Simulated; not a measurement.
# H2Ru2Zr2, PBE: a self-consistent calculation at fixed positions

Program: an electronic-structure code (development build), plane waves with its own PAW datasets. The cell is a known structure type with other elements put in, at an estimated volume. It was generated, and needn't be a real material.

## Input

Lengths are in Å, energies in eV and positions fractional. Keys for the starting density, mixing and convergence are left out.

```yaml
crystal:
  lattice:
    - [3.48623, 0.0, 0.0]
    - [1.743115, -5.339099, 0.0]
    - [0.0, 0.0, -4.206877]
  atoms:
    - { symbol: H, position: [0.2152, 0.5696, 0.75] }
    - { symbol: H, position: [0.7848, 0.4304, 0.25] }
    - { symbol: Ru, position: [0.571, 0.858, 0.75] }
    - { symbol: Ru, position: [0.429, 0.142, 0.25] }
    - { symbol: Zr, position: [0.86, 0.28, 0.75] }
    - { symbol: Zr, position: [0.14, 0.72, 0.25] }
kpoints:
  mp_grid: { grid: [5, 4, 4], shift: [0.5, 0.5, 0.5] }
magnetization:
  spin_polarized: false
scf:
  occupations: { method: fermi_dirac }
  lower_state_search: "off"
hamiltonian:
  pseudopotentials: { kind: paw }
  xc: pbe
basis:
  ecutwfc: 420
```

## Result

- Free energy: -20158.0528 eV per cell, -3359.6755 eV per atom (its zero depends on the PAW datasets)
- Energy extrapolated to zero smearing: -20157.9601 eV per cell
- Valence electrons: 58
- k-points at the start of the run: 20
- Spin: not polarised

Electrons near each atom are the smooth valence density's integral over a sphere (radii in Å: H 0.66, Ru 1.40, Zr 1.40). The spheres may overlap, only waves up to 11 Å⁻¹ are summed, and the values aren't ionic charges.

| Atom | Electrons |
|---|---|
| H 1 | 0.63 |
| H 2 | 0.63 |
| Ru 3 | 15.31 |
| Ru 4 | 15.31 |
| Zr 5 | 10.10 |
| Zr 6 | 10.10 |

Long-wave Fourier components of the smooth valence density, as its integral over the cell times exp(-iG·r), in electrons:

| h k l | d, Å | Re | Im |
|---|---|---|---|
| 0 1 0 | 5.339 | 12.0 | 0.00 |
| 1 0 0 | 3.314 | -10.3 | 0.00 |
| 1 1 0 | 3.314 | -10.3 | 0.00 |
| 0 1 1 | 3.304 | -4.00 | 0.00 |
| 0 1 -1 | 3.304 | 4.00 | 0.00 |
| 0 2 0 | 2.670 | -12.3 | 0.00 |
| 1 0 1 | 2.603 | -13.6 | 0.00 |
| 1 0 -1 | 2.603 | 13.6 | 0.00 |
| 1 1 1 | 2.603 | 13.6 | 0.00 |
| 1 1 -1 | 2.603 | -13.6 | 0.00 |
| 1 2 0 | 2.491 | -12.4 | 0.00 |
| 1 -1 0 | 2.491 | -12.4 | 0.00 |
| 0 2 1 | 2.254 | -15.6 | 0.00 |
| 0 2 -1 | 2.254 | 15.6 | 0.00 |

This state isn't known to be the ground state.
